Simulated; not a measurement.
# Si2Li2Ga2, r2SCAN: a self-consistent calculation at fixed positions

Program: an electronic-structure code (development build), plane waves with its own PAW datasets. The cell is strained, with displaced atoms. It was generated, and needn't be a real material.

## Input

Lengths are in Å, energies in eV and positions fractional. Keys for the starting density, mixing and convergence are left out.

```yaml
crystal:
  lattice:
    - [-2.956782, 6.049951, 3.100609]
    - [3.012081, -0.012058, 3.180023]
    - [3.030375, 3.076948, -0.030351]
  atoms:
    - { symbol: Si, position: [0.239444, 0.718534, 0.509565] }
    - { symbol: Si, position: [0.742516, 0.277621, 0.524011] }
    - { symbol: Li, position: [0.990663, 0.94392, 0.030196] }
    - { symbol: Li, position: [0.483328, 0.492014, 0.00043] }
    - { symbol: Ga, position: [0.122348, 0.421918, 0.252047] }
    - { symbol: Ga, position: [0.616865, 0.87259, 0.257797] }
kpoints:
  mp_grid: { grid: [3, 5, 5], shift: [0.0, 0.5, 0.0] }
magnetization:
  spin_polarized: false
scf:
  occupations: { method: methfessel_paxton, width: 0.0288 }
  lower_state_search: "off"
hamiltonian:
  pseudopotentials: { kind: paw }
  xc: r2scan
basis:
  ecutwfc: 500
```

## Result

- Free energy: -9269.2072 eV per cell, -1544.8679 eV per atom (its zero depends on the PAW datasets)
- Energy extrapolated to zero smearing: -9269.2072 eV per cell
- Valence electrons: 40
- k-points at the start of the run: 38
- Spin: not polarised

Electrons near each atom are the smooth valence density's integral over a sphere (radii in Å: Si 1.40, Li 1.40, Ga 1.40). The spheres may overlap, only waves up to 11 Å⁻¹ are summed, and the values aren't ionic charges.

| Atom | Electrons |
|---|---|
| Si 1 | 3.13 |
| Si 2 | 3.08 |
| Li 3 | 2.68 |
| Li 4 | 2.67 |
| Ga 5 | 12.11 |
| Ga 6 | 12.03 |

Long-wave Fourier components of the smooth valence density, as the integral over the cell of the density times exp(-iG·r), in electrons:

| h k l | d, Å | Re | Im |
|---|---|---|---|
| 1 0 0 | 7.009 | -0.21 | -0.41 |
| 0 1 0 | 3.817 | -2.68 | 3.12 |
| 1 0 1 | 3.727 | -0.18 | -0.49 |
| 0 1 1 | 3.660 | 2.95 | 1.73 |
| 0 0 1 | 3.593 | 0.06 | -20.0 |
| 1 -1 0 | 3.563 | -2.67 | 18.7 |
| 1 1 1 | 3.548 | 3.47 | 20.2 |
| 2 0 0 | 3.504 | 2.12 | -19.3 |
| 1 1 0 | 3.175 | -12.4 | 3.18 |
| 2 0 1 | 3.053 | -12.6 | -0.40 |
| 1 -1 -1 | 3.007 | -12.1 | -3.48 |
| 1 0 -1 | 2.844 | 0.51 | -0.13 |
| 2 1 1 | 2.829 | 1.46 | -2.26 |
| 2 -1 0 | 2.778 | -1.54 | 0.45 |

This state isn't known to be the ground state.
